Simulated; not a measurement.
# I2Ni, PBE: a self-consistent calculation at fixed positions

Program: an electronic-structure code (development build), plane waves with its own PAW datasets. The cell is a crystal's, with a point defect. It was generated, and needn't be a real material.

## Input

Lengths are in Å, energies in eV and positions fractional. Keys for the starting density, mixing and convergence are left out.

```yaml
crystal:
  lattice:
    - [3.917849, -0.034883, 0.034755]
    - [-1.989134, 3.373016, -0.00354]
    - [-1.910609, 1.162809, 6.458137]
  atoms:
    - { symbol: I, position: [0.005481, 0.009339, 0.997921] }
    - { symbol: I, position: [0.233441, 0.707861, 0.758975] }
    - { symbol: Ni, position: [0.761396, 0.237863, 0.243836] }
kpoints:
  mp_grid: { grid: [5, 5, 3], shift: [0.5, 0.0, 0.5] }
magnetization:
  spin_polarized: false
scf:
  occupations: { method: fermi_dirac }
  lower_state_search: "off"
hamiltonian:
  pseudopotentials: { kind: paw }
  xc: pbe
basis:
  ecutwfc: 420
```

## Result

- Free energy: -20860.4853 eV per cell, -6953.4951 eV per atom (its zero depends on the PAW datasets)
- Energy extrapolated to zero smearing: -20860.4213 eV per cell
- Valence electrons: 52
- k-points at the start of the run: 38
- Spin: not polarised

Electrons near each atom are the smooth valence density's integral over a sphere (radii in Å: I 1.40, Ni 1.38). The spheres may overlap, only waves up to 11 Å⁻¹ are summed, and the values aren't ionic charges.

| Atom | Electrons |
|---|---|
| I 1 | 15.24 |
| I 2 | 15.27 |
| Ni 3 | 17.11 |

Long-wave Fourier components of the smooth valence density, as its integral over the cell times exp(-iG·r), in electrons:

| h k l | d, Å | Re | Im |
|---|---|---|---|
| 0 0 1 | 6.470 | 16.3 | -1.72 |
| 1 -1 -1 | 3.352 | 9.41 | -2.91 |
| 1 0 0 | 3.318 | 13.0 | 2.90 |
| 0 1 0 | 3.301 | 8.98 | -4.23 |
| 0 0 2 | 3.235 | -14.0 | 0.15 |
| 1 -1 0 | 3.228 | -13.8 | 3.97 |
| 0 1 1 | 3.179 | -13.7 | -4.37 |
| 1 0 -1 | 3.153 | -13.7 | -0.56 |
| 1 0 1 | 2.786 | 31.9 | -0.11 |
| 1 -1 -2 | 2.775 | 31.5 | -3.49 |
| 0 1 -1 | 2.749 | 31.2 | 2.70 |
| 1 -1 1 | 2.576 | 8.08 | 4.28 |
| 0 1 2 | 2.549 | 7.90 | 3.52 |
| 1 0 -2 | 2.515 | 4.66 | -4.45 |

This state isn't known to be the ground state.
